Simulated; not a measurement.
# Ti2Na2S4, a composed functional: a self-consistent calculation at fixed positions

Program: an electronic-structure code (development build), plane waves with its own PAW datasets. The cell is strained, with displaced atoms. It was generated, and needn't be a real material.

## Input

Lengths are in Å, energies in eV and positions fractional. Keys for the starting density, mixing and convergence are left out.

```yaml
crystal:
  lattice:
    - [5.164473, 3.070494, -0.040133]
    - [-1.744519, 3.110379, -0.100958]
    - [-1.672864, 0.847629, 7.010362]
  atoms:
    - { symbol: Ti, position: [0.001312, 0.015355, 0.996809] }
    - { symbol: Ti, position: [0.489043, 0.507367, 0.999521] }
    - { symbol: Na, position: [0.245685, 0.263694, 0.498732] }
    - { symbol: Na, position: [0.753891, 0.749269, 0.490018] }
    - { symbol: S, position: [0.138207, 0.566648, 0.815804] }
    - { symbol: S, position: [0.64342, 0.078228, 0.819331] }
    - { symbol: S, position: [0.368156, 0.906524, 0.179345] }
    - { symbol: S, position: [0.85508, 0.423243, 0.176444] }
kpoints:
  mp_grid: { grid: [3, 5, 3], shift: [0.5, 0.0, 0.5] }
magnetization:
  spin_polarized: false
scf:
  occupations: { method: fermi_dirac }
  lower_state_search: "off"
hamiltonian:
  pseudopotentials: { kind: paw }
  xc: { exchange: { pbe: 0.86, slater: 0.14 }, correlation: lyp }
basis:
  ecutwfc: 420
```

## Result

- Free energy: -11541.7014 eV per cell, -1442.7127 eV per atom (its zero depends on the PAW datasets)
- Energy extrapolated to zero smearing: -11541.6065 eV per cell
- Valence electrons: 66
- k-points at the start of the run: 23
- Spin: not polarised

Electrons near each atom are the smooth valence density's integral over a sphere (radii in Å: Ti 1.40, Na 1.40, S 1.32). The spheres may overlap, only waves up to 11 Å⁻¹ are summed, and the values aren't ionic charges.

| Atom | Electrons |
|---|---|
| Ti 1 | 11.24 |
| Ti 2 | 11.30 |
| Na 3 | 8.22 |
| Na 4 | 8.23 |
| S 5 | 5.56 |
| S 6 | 5.51 |
| S 7 | 5.56 |
| S 8 | 5.53 |

Long-wave Fourier components of the smooth valence density, as its integral over the cell times exp(-iG·r), in electrons:

| h k l | d, Å | Re | Im |
|---|---|---|---|
| 0 0 1 | 7.045 | 13.8 | -0.21 |
| 1 0 0 | 5.936 | 0.25 | -0.41 |
| 1 0 -1 | 4.925 | -1.03 | -1.01 |
| 1 0 1 | 4.233 | 0.09 | 0.04 |
| 0 0 2 | 3.523 | 21.4 | 1.12 |
| 0 1 0 | 3.499 | -0.97 | -0.30 |
| 0 1 1 | 3.407 | 1.36 | -0.27 |
| 1 0 -2 | 3.255 | 1.10 | -1.06 |
| 1 1 0 | 3.089 | -0.77 | -0.17 |
| 1 -1 -1 | 2.982 | 0.71 | 1.29 |
| 2 0 0 | 2.968 | -0.75 | 0.87 |
| 1 -1 0 | 2.946 | 17.8 | 2.53 |
| 1 1 1 | 2.928 | 17.4 | -0.97 |
| 0 1 -1 | 2.918 | -0.26 | -0.52 |

This state isn't known to be the ground state.
